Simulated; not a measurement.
# Cr12Zr6, PBE: a self-consistent calculation at fixed positions

Program: an electronic-structure code (development build), plane waves with its own PAW datasets. The cell is a slab in vacuum. It was generated, and needn't be a real material.

## Input

Lengths are in Å, energies in eV and positions fractional. Keys for the starting density, mixing and convergence are left out.

```yaml
crystal:
  lattice:
    - [5.083716, 0.0, 0.0]
    - [-2.476582, -4.349264, 0.0]
    - [0.0, 0.0, 23.034161]
  atoms:
    - { symbol: Cr, position: [0.876013, 0.586368, 0.146581] }
    - { symbol: Cr, position: [0.246019, 0.290929, 0.330957] }
    - { symbol: Cr, position: [0.587016, 0.980441, 0.510964] }
    - { symbol: Cr, position: [0.90849, 0.101291, 0.147378] }
    - { symbol: Cr, position: [0.285913, 0.805641, 0.329382] }
    - { symbol: Cr, position: [0.592824, 0.489402, 0.508595] }
    - { symbol: Cr, position: [0.718939, 0.258955, 0.061904] }
    - { symbol: Cr, position: [0.059981, 0.954486, 0.238688] }
    - { symbol: Cr, position: [0.410538, 0.628245, 0.414331] }
    - { symbol: Cr, position: [0.380162, 0.097612, 0.142793] }
    - { symbol: Cr, position: [0.73819, 0.777397, 0.330642] }
    - { symbol: Cr, position: [0.065251, 0.451943, 0.516258] }
    - { symbol: Zr, position: [0.059724, 0.935416, 0.037784] }
    - { symbol: Zr, position: [0.385542, 0.606432, 0.21524] }
    - { symbol: Zr, position: [0.773432, 0.285148, 0.391425] }
    - { symbol: Zr, position: [0.395354, 0.572665, 0.080512] }
    - { symbol: Zr, position: [0.71863, 0.308048, 0.267286] }
    - { symbol: Zr, position: [0.068094, 0.919605, 0.441327] }
kpoints:
  mp_grid: { grid: [4, 4, 1], shift: [0.0, 0.0, 0.0] }
magnetization:
  spin_polarized: false
scf:
  occupations: { method: fermi_dirac }
  lower_state_search: "off"
hamiltonian:
  pseudopotentials: { kind: paw }
  xc: pbe
basis:
  ecutwfc: 420
```

## Result

- Free energy: -65627.5779 eV per cell, -3645.9765 eV per atom (its zero depends on the PAW datasets)
- Energy extrapolated to zero smearing: -65627.1978 eV per cell
- Valence electrons: 240
- k-points at the start of the run: 10
- Spin: not polarised

Electrons near each atom are the smooth valence density's integral over a sphere (radii in Å: Cr 1.40, Zr 1.40). The spheres may overlap, only waves up to 11 Å⁻¹ are summed, and the values aren't ionic charges.

| Atom | Electrons |
|---|---|
| Cr 1 | 13.72 |
| Cr 2 | 13.81 |
| Cr 3 | 13.36 |
| Cr 4 | 13.75 |
| Cr 5 | 13.84 |
| Cr 6 | 13.39 |
| Cr 7 | 13.52 |
| Cr 8 | 13.60 |
| Cr 9 | 13.75 |
| Cr 10 | 13.77 |
| Cr 11 | 13.85 |
| Cr 12 | 13.29 |
| Zr 13 | 10.07 |
| Zr 14 | 10.11 |
| Zr 15 | 10.21 |
| Zr 16 | 10.14 |
| Zr 17 | 10.20 |
| Zr 18 | 10.09 |

Long-wave Fourier components of the smooth valence density, as the integral over the cell of the density times exp(-iG·r), in electrons:

| h k l | d, Å | Re | Im |
|---|---|---|---|
| 0 0 1 | 23.034 | -31.5 | -136 |
| 0 0 2 | 11.517 | 16.1 | -8.93 |
| 0 0 3 | 7.678 | -26.5 | -34.6 |
| 0 0 4 | 5.758 | 0.41 | -24.3 |
| 0 0 5 | 4.607 | -37.4 | 18.2 |
| 1 0 0 | 4.418 | -1.88 | 3.27 |
| 1 -1 0 | 4.360 | 2.04 | 0.01 |
| 0 1 0 | 4.349 | -0.81 | 0.97 |
| 1 0 1 | 4.339 | 10.8 | -0.18 |
| 1 0 -1 | 4.339 | 19.5 | 8.22 |
| 1 -1 1 | 4.284 | -2.69 | -29.3 |
| 1 -1 -1 | 4.284 | 7.75 | -10.2 |
| 0 1 1 | 4.274 | 19.3 | -20.9 |
| 0 1 -1 | 4.274 | 12.7 | -6.28 |

This state isn't known to be the ground state. Spin polarisation was switched off, and a magnetic state may lie much lower.
